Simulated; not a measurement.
# Pb2F2, a composed functional: a self-consistent calculation at fixed positions

Program: an electronic-structure code (development build), plane waves with its own PAW datasets. The cell is a known structure type with other elements put in, at an estimated volume. It was generated, and needn't be a real material.

## Input

Lengths are in Å, energies in eV and positions fractional. Keys for the starting density, mixing and convergence are left out.

```yaml
crystal:
  lattice:
    - [0.0, 3.824602, 0.0]
    - [3.824602, 0.0, 0.0]
    - [1.912301, 1.912301, -5.695104]
  atoms:
    - { symbol: Pb, position: [0.111, 0.111, 0.778] }
    - { symbol: Pb, position: [0.889, 0.889, 0.222] }
    - { symbol: F, position: [0.323, 0.323, 0.354] }
    - { symbol: F, position: [0.677, 0.677, 0.646] }
kpoints:
  mp_grid: { grid: [5, 5, 3], shift: [0.5, 0.5, 0.0] }
magnetization:
  spin_polarized: false
scf:
  occupations: { method: fermi_dirac, width: 0.0172 }
  lower_state_search: "off"
hamiltonian:
  pseudopotentials: { kind: paw }
  xc: { exchange: r2scan, correlation: pbe }
basis:
  ecutwfc: 500
```

## Result

- Free energy: -25456.2743 eV per cell, -6364.0686 eV per atom (its zero depends on the PAW datasets)
- Energy extrapolated to zero smearing: -25456.2722 eV per cell
- Valence electrons: 42
- k-points at the start of the run: 24
- Spin: not polarised

Electrons near each atom are the smooth valence density's integral over a sphere (radii in Å: Pb 1.40, F 0.96). The spheres may overlap, only waves up to 11 Å⁻¹ are summed, and the values aren't ionic charges.

| Atom | Electrons |
|---|---|
| Pb 1 | 11.93 |
| Pb 2 | 11.93 |
| F 3 | 6.68 |
| F 4 | 6.68 |

Long-wave Fourier components of the smooth valence density, as its integral over the cell times exp(-iG·r), in electrons:

| h k l | d, Å | Re | Im |
|---|---|---|---|
| 0 0 1 | 5.695 | -3.91 | 0.00 |
| 0 1 0 | 3.626 | 8.19 | 0.00 |
| 0 1 1 | 3.626 | 8.19 | 0.00 |
| 1 0 0 | 3.626 | 8.19 | 0.00 |
| 1 0 1 | 3.626 | 8.19 | 0.00 |
| 0 0 2 | 2.848 | -15.9 | 0.00 |
| 1 1 1 | 2.704 | 23.7 | 0.00 |
| 1 -1 0 | 2.704 | 23.7 | 0.00 |
| 0 1 2 | 2.695 | 3.65 | 0.00 |
| 0 1 -1 | 2.695 | 3.65 | 0.00 |
| 1 0 2 | 2.695 | 3.65 | 0.00 |
| 1 0 -1 | 2.695 | 3.65 | 0.00 |
| 1 1 0 | 2.443 | -3.78 | 0.00 |
| 1 1 2 | 2.443 | -3.78 | 0.00 |

This state isn't known to be the ground state.
